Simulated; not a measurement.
# Al4Ti2, r2SCAN: a self-consistent calculation at fixed positions

Program: an electronic-structure code (development build), plane waves with its own PAW datasets. The cell is a slab in vacuum. It was generated, and needn't be a real material.

## Input

Lengths are in Å, energies in eV and positions fractional. Keys for the starting density, mixing and convergence are left out.

```yaml
crystal:
  lattice:
    - [6.647232, 0.0, 0.0]
    - [-1.335622, -3.726441, 0.0]
    - [0.0, 0.0, 15.006771]
  atoms:
    - { symbol: Al, position: [0.032921, 0.008842, 0.205868] }
    - { symbol: Al, position: [0.363908, 0.183727, 0.069626] }
    - { symbol: Al, position: [0.689407, 0.841546, 0.061912] }
    - { symbol: Ti, position: [0.74825, 0.35985, 0.206897], spin: 1.0 }
    - { symbol: Ti, position: [0.315835, 0.65142, 0.198858], spin: -1.0 }
    - { symbol: Al, position: [0.994454, 0.486948, 0.065833] }
kpoints:
  mp_grid: { grid: [3, 5, 1], shift: [0.0, 0.5, 0.0] }
magnetization:
  spin_polarized: true
scf:
  occupations: { method: fermi_dirac }
hamiltonian:
  pseudopotentials: { kind: paw }
  xc: r2scan
basis:
  ecutwfc: 500
```

## Result

- Free energy: -7166.3787 eV per cell, -1194.3965 eV per atom (its zero depends on the PAW datasets)
- Energy extrapolated to zero smearing: -7166.3093 eV per cell
- Valence electrons: 36
- k-points at the start of the run: 8
- Spin: collinear
- Total spin moment of the cell: about 1.8 μB

Electrons near each atom are the smooth valence density's integral over a sphere (radii in Å: Al 1.40, Ti 1.40). The spheres may overlap, only waves up to 11 Å⁻¹ are summed, and the values aren't ionic charges. The spin moments are the program's own, from other spheres that don't overlap.

| Atom | Electrons | Spin moment, μB |
|---|---|---|
| Al 1 | 2.18 | -0.01 |
| Al 2 | 1.91 | -0.14 |
| Al 3 | 1.93 | -0.01 |
| Ti 4 | 10.66 | 1.04 |
| Ti 5 | 10.66 | 0.33 |
| Al 6 | 1.98 | -0.02 |

Long-wave Fourier components of the smooth valence density, as its integral over the cell times exp(-iG·r), in electrons:

| h k l | d, Å | Re | Im |
|---|---|---|---|
| 0 0 1 | 15.007 | 15.3 | -28.5 |
| 0 0 2 | 7.503 | -15.3 | -18.6 |
| 1 0 0 | 6.257 | -2.20 | 0.88 |
| 1 0 1 | 5.776 | -0.19 | 2.21 |
| 1 0 -1 | 5.776 | -1.48 | -2.00 |
| 0 0 3 | 5.002 | -15.1 | 8.54 |
| 1 0 2 | 4.806 | 1.43 | 1.06 |
| 1 0 -2 | 4.806 | 2.05 | -2.16 |
| 1 0 3 | 3.907 | 1.04 | -0.56 |
| 1 0 -3 | 3.907 | 3.22 | 1.74 |
| 1 -1 0 | 3.818 | -9.69 | 1.64 |
| 0 0 4 | 3.752 | 6.11 | 13.9 |
| 0 1 0 | 3.726 | -9.17 | 0.15 |
| 1 -1 1 | 3.700 | -1.42 | 10.0 |

This state isn't known to be the ground state.
